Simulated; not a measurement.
# ZnAl2Se4, r2SCAN: a self-consistent calculation at fixed positions

Program: an electronic-structure code (development build), plane waves with its own PAW datasets. The cell matches entry 1537366 of the Crystallography Open Database, at 0.972 times its volume per atom.

## Input

Lengths are in Å, energies in eV and positions fractional. Keys for the starting density, mixing and convergence are left out.

```yaml
crystal:
  lattice:
    - [0.0, 5.450322, 0.0]
    - [5.450322, 0.0, 0.0]
    - [2.725161, 2.725161, -5.397829]
  atoms:
    - { symbol: Zn, position: [0.0, 0.0, 0.0] }
    - { symbol: Al, position: [0.75, 0.25, 0.5] }
    - { symbol: Se, position: [0.38, 0.39, 0.74] }
    - { symbol: Se, position: [0.61, 0.12, 0.26] }
    - { symbol: Se, position: [0.88, 0.87, 0.74] }
    - { symbol: Se, position: [0.13, 0.62, 0.26] }
    - { symbol: Al, position: [0.5, 0.5, 0.0] }
kpoints:
  mp_grid: { grid: [4, 4, 4], shift: [0.0, 0.0, 0.5] }
magnetization:
  spin_polarized: false
scf:
  occupations: { method: fermi_dirac }
  lower_state_search: "off"
hamiltonian:
  pseudopotentials: { kind: paw }
  xc: r2scan
basis:
  ecutwfc: 500
```

## Result

- Free energy: -26325.8077 eV per cell, -3760.8297 eV per atom (its zero depends on the PAW datasets)
- Energy extrapolated to zero smearing: -26325.8077 eV per cell
- Valence electrons: 82
- k-points at the start of the run: 12
- Spin: not polarised

Electrons near each atom are the smooth valence density's integral over a sphere (radii in Å: Zn 1.40, Al 1.40, Se 1.40). The spheres may overlap, only waves up to 11 Å⁻¹ are summed, and the values aren't ionic charges.

| Atom | Electrons |
|---|---|
| Zn 1 | 11.41 |
| Al 2 | 2.37 |
| Se 3 | 15.27 |
| Se 4 | 15.27 |
| Se 5 | 15.27 |
| Se 6 | 15.27 |
| Al 7 | 2.38 |

Long-wave Fourier components of the smooth valence density, as its integral over the cell times exp(-iG·r), in electrons:

| h k l | d, Å | Re | Im |
|---|---|---|---|
| 0 0 1 | 5.398 | 6.93 | 0.00 |
| 0 1 0 | 4.865 | 7.53 | -0.19 |
| 0 1 1 | 4.865 | 7.53 | 0.19 |
| 1 0 0 | 4.865 | 7.53 | 0.19 |
| 1 0 1 | 4.865 | 7.53 | -0.19 |
| 1 1 1 | 3.854 | 9.30 | 0.00 |
| 1 -1 0 | 3.854 | 9.30 | 0.00 |
| 1 1 0 | 3.136 | 9.71 | 44.9 |
| 1 1 2 | 3.136 | 9.71 | -44.9 |
| 1 -1 1 | 3.136 | 9.71 | 44.9 |
| 1 -1 -1 | 3.136 | 9.71 | -44.9 |
| 0 1 -1 | 3.003 | 9.07 | 1.17 |
| 1 0 -1 | 3.003 | 9.07 | -1.17 |
| 0 1 2 | 3.003 | 9.07 | -1.17 |

This state isn't known to be the ground state.
